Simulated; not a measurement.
# F12Cd2Ti2, PBE: a self-consistent calculation at fixed positions

Program: an electronic-structure code (development build), plane waves with its own PAW datasets. The cell is a slab in vacuum. It was generated, and needn't be a real material.

## Input

Lengths are in Å, energies in eV and positions fractional. Keys for the starting density, mixing and convergence are left out.

```yaml
crystal:
  lattice:
    - [5.455474, 0.0, 0.0]
    - [-2.571234, -4.754039, 0.0]
    - [0.0, 0.0, 25.53579148]
  atoms:
    - { symbol: F, position: [0.124304, 0.175326, 0.4133215] }
    - { symbol: F, position: [0.454661, 0.797004, 0.6121671] }
    - { symbol: F, position: [0.396052, 0.829953, 0.41727755] }
    - { symbol: F, position: [0.717272, 0.481291, 0.61068134] }
    - { symbol: F, position: [0.791146, 0.578805, 0.41323891] }
    - { symbol: F, position: [0.130173, 0.231763, 0.61145979] }
    - { symbol: F, position: [0.071079, 0.553859, 0.33585319] }
    - { symbol: F, position: [0.406455, 0.181623, 0.52864698] }
    - { symbol: F, position: [0.83575, 0.906113, 0.33522847] }
    - { symbol: F, position: [0.152682, 0.568101, 0.52625356] }
    - { symbol: F, position: [0.426191, 0.156153, 0.33286613] }
    - { symbol: F, position: [0.762394, 0.797776, 0.53108291] }
    - { symbol: Cd, position: [0.158897, 0.897791, 0.37581431] }
    - { symbol: Cd, position: [0.448026, 0.525822, 0.57481527] }
    - { symbol: Ti, position: [0.740001, 0.178838, 0.46995639] }
    - { symbol: Ti, position: [0.131884, 0.841823, 0.66713387] }
kpoints:
  mp_grid: { grid: [4, 4, 1], shift: [0.5, 0.5, 0.0] }
magnetization:
  spin_polarized: false
scf:
  occupations: { method: fermi_dirac }
  lower_state_search: "off"
hamiltonian:
  pseudopotentials: { kind: paw }
  xc: pbe
efield:
  axis: 3
  dipole_correction: true
  amplitude: -0.103
basis:
  ecutwfc: 420
```

## Result

- Free energy: -31190.3418 eV per cell, -1949.3964 eV per atom (its zero depends on the PAW datasets)
- Energy extrapolated to zero smearing: -31189.9440 eV per cell
- Valence electrons: 148
- k-points at the start of the run: 8
- Spin: not polarised

Electrons near each atom are the smooth valence density's integral over a sphere (radii in Å: F 0.96, Cd 1.40, Ti 1.40). The spheres may overlap, only waves up to 11 Å⁻¹ are summed, and the values aren't ionic charges.

| Atom | Electrons |
|---|---|
| F 1 | 6.68 |
| F 2 | 6.82 |
| F 3 | 6.70 |
| F 4 | 6.72 |
| F 5 | 6.56 |
| F 6 | 6.67 |
| F 7 | 6.53 |
| F 8 | 6.61 |
| F 9 | 6.49 |
| F 10 | 6.60 |
| F 11 | 6.62 |
| F 12 | 6.64 |
| Cd 13 | 19.91 |
| Cd 14 | 20.16 |
| Ti 15 | 9.90 |
| Ti 16 | 10.19 |

Long-wave Fourier components of the smooth valence density, as the integral over the cell of the density times exp(-iG·r), in electrons:

| h k l | d, Å | Re | Im |
|---|---|---|---|
| 0 0 1 | 25.536 | -115 | -8.52 |
| 0 0 2 | 12.768 | 39.3 | 6.48 |
| 0 0 3 | 8.512 | 25.7 | 6.92 |
| 0 0 4 | 6.384 | -46.2 | -21.4 |
| 0 0 5 | 5.107 | 28.5 | 24.9 |
| 1 0 0 | 4.799 | -0.88 | -21.9 |
| 0 1 0 | 4.754 | 3.76 | 17.4 |
| 1 0 1 | 4.716 | 5.38 | 0.08 |
| 1 0 -1 | 4.716 | 6.33 | 27.1 |
| 0 1 1 | 4.674 | 0.66 | -28.1 |
| 0 1 -1 | 4.674 | 2.23 | 7.75 |
| 1 -1 0 | 4.664 | 7.12 | -17.5 |
| 1 -1 1 | 4.588 | -18.4 | 16.9 |
| 1 -1 -1 | 4.588 | 4.55 | -0.82 |

This state isn't known to be the ground state.
